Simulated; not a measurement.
# Sn4Nb10Si2, PBE: a self-consistent calculation at fixed positions

Program: an electronic-structure code (development build), plane waves with its own PAW datasets. The cell is a slab in vacuum. It was generated, and needn't be a real material.

## Input

Lengths are in Å, energies in eV and positions fractional. Keys for the starting density, mixing and convergence are left out.

```yaml
crystal:
  lattice:
    - [5.143988, 0.0, 0.0]
    - [2.609855, 7.647302, 0.0]
    - [0.0, 0.0, 14.719407]
  atoms:
    - { symbol: Sn, position: [0.093498, 0.484168, 0.223138] }
    - { symbol: Sn, position: [0.717034, 0.166655, 0.060106] }
    - { symbol: Sn, position: [0.578345, 0.462795, 0.384462] }
    - { symbol: Sn, position: [0.373494, 0.841758, 0.054735] }
    - { symbol: Nb, position: [0.380453, 0.834816, 0.450636] }
    - { symbol: Nb, position: [0.466078, 0.70298, 0.249887] }
    - { symbol: Nb, position: [0.242227, 0.140028, 0.152566] }
    - { symbol: Nb, position: [0.153784, 0.264038, 0.370322] }
    - { symbol: Nb, position: [0.630545, 0.268688, 0.224141] }
    - { symbol: Nb, position: [0.887852, 0.831202, 0.163842] }
    - { symbol: Nb, position: [0.916983, 0.722749, 0.370787] }
    - { symbol: Nb, position: [0.704438, 0.139716, 0.431249] }
    - { symbol: Nb, position: [0.33047, 0.484929, 0.061232] }
    - { symbol: Nb, position: [0.806995, 0.520409, 0.059019] }
    - { symbol: Si, position: [0.585352, 0.999596, 0.294893] }
    - { symbol: Si, position: [0.038664, 0.962755, 0.300527] }
kpoints:
  mp_grid: { grid: [4, 3, 1], shift: [0.5, 0.5, 0.0] }
magnetization:
  spin_polarized: false
scf:
  occupations: { method: fermi_dirac }
  lower_state_search: "off"
hamiltonian:
  pseudopotentials: { kind: paw }
  xc: pbe
basis:
  ecutwfc: 420
```

## Result

- Free energy: -70884.0706 eV per cell, -4430.2544 eV per atom (its zero depends on the PAW datasets)
- Energy extrapolated to zero smearing: -70883.7958 eV per cell
- Valence electrons: 194
- k-points at the start of the run: 6
- Spin: not polarised

Electrons near each atom are the smooth valence density's integral over a sphere (radii in Å: Sn 1.40, Nb 1.40, Si 1.40). The spheres may overlap, only waves up to 11 Å⁻¹ are summed, and the values aren't ionic charges.

| Atom | Electrons |
|---|---|
| Sn 1 | 12.72 |
| Sn 2 | 12.52 |
| Sn 3 | 12.59 |
| Sn 4 | 12.40 |
| Nb 5 | 11.10 |
| Nb 6 | 11.36 |
| Nb 7 | 11.37 |
| Nb 8 | 11.27 |
| Nb 9 | 11.58 |
| Nb 10 | 11.40 |
| Nb 11 | 11.39 |
| Nb 12 | 11.41 |
| Nb 13 | 11.54 |
| Nb 14 | 11.44 |
| Si 15 | 4.07 |
| Si 16 | 3.95 |

Long-wave Fourier components of the smooth valence density, as its integral over the cell times exp(-iG·r), in electrons:

| h k l | d, Å | Re | Im |
|---|---|---|---|
| 0 0 1 | 14.719 | 13.8 | -122 |
| 0 1 0 | 7.647 | -9.60 | -1.77 |
| 0 0 2 | 7.360 | 3.45 | -6.51 |
| 0 1 1 | 6.786 | -9.19 | 8.07 |
| 0 1 -1 | 6.786 | -4.32 | -10.3 |
| 0 1 2 | 5.303 | 6.88 | -1.56 |
| 0 1 -2 | 5.303 | 7.81 | 3.79 |
| 0 0 3 | 4.907 | 6.14 | -49.0 |
| 1 1 0 | 4.883 | 7.47 | 2.24 |
| 1 0 0 | 4.868 | -15.9 | 4.62 |
| 1 1 1 | 4.635 | 5.05 | 2.75 |
| 1 1 -1 | 4.635 | -7.18 | 0.14 |
| 1 0 1 | 4.622 | 2.11 | 0.66 |
| 1 0 -1 | 4.622 | -0.98 | -6.84 |

This state isn't known to be the ground state.
